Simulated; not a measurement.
# BSb, PBE: a self-consistent calculation at fixed positions

Program: an electronic-structure code (development build), plane waves with its own PAW datasets. The cell is a known structure type with other elements put in, at an estimated volume. It was generated, and needn't be a real material.

## Input

Lengths are in Å, energies in eV and positions fractional. Keys for the starting density, mixing and convergence are left out.

```yaml
crystal:
  lattice:
    - [0.0, 2.608525, 2.608525]
    - [2.608525, 0.0, 2.608525]
    - [2.608525, 2.608525, 0.0]
  atoms:
    - { symbol: B, position: [0.0, 0.0, 0.0] }
    - { symbol: Sb, position: [0.5, 0.5, 0.5] }
kpoints:
  mp_grid: { grid: [6, 6, 6], shift: [0.0, 0.0, 0.0] }
magnetization:
  spin_polarized: false
scf:
  occupations: { method: fermi_dirac }
  lower_state_search: "off"
hamiltonian:
  pseudopotentials: { kind: paw }
  xc: pbe
basis:
  ecutwfc: 420
```

## Result

- Free energy: -6638.3208 eV per cell, -3319.1604 eV per atom (its zero depends on the PAW datasets)
- Energy extrapolated to zero smearing: -6638.2989 eV per cell
- Valence electrons: 18
- k-points at the start of the run: 16
- Spin: not polarised

Electrons near each atom are the smooth valence density's integral over a sphere (radii in Å: B 1.15, Sb 1.40). The spheres may overlap, only waves up to 11 Å⁻¹ are summed, and the values aren't ionic charges.

| Atom | Electrons |
|---|---|
| B 1 | 2.43 |
| Sb 2 | 13.02 |

Long-wave Fourier components of the smooth valence density, as the integral over the cell of the density times exp(-iG·r), in electrons:

| h k l | d, Å | Re | Im |
|---|---|---|---|
| 0 0 1 | 3.012 | -7.52 | 0.00 |
| 0 1 0 | 3.012 | -7.52 | 0.00 |
| 1 0 0 | 3.012 | -7.52 | 0.00 |
| 1 1 1 | 3.012 | -7.52 | 0.00 |
| 0 1 1 | 2.608 | 8.79 | 0.00 |
| 1 0 1 | 2.608 | 8.79 | 0.00 |
| 1 1 0 | 2.608 | 8.79 | 0.00 |
| 0 1 -1 | 1.845 | 5.54 | 0.00 |
| 1 0 -1 | 1.845 | 5.54 | 0.00 |
| 1 1 2 | 1.845 | 5.54 | 0.00 |
| 1 2 1 | 1.845 | 5.54 | 0.00 |
| 1 -1 0 | 1.845 | 5.54 | 0.00 |
| 2 1 1 | 1.845 | 5.54 | 0.00 |
| 0 1 2 | 1.573 | -4.20 | 0.00 |

This state isn't known to be the ground state.
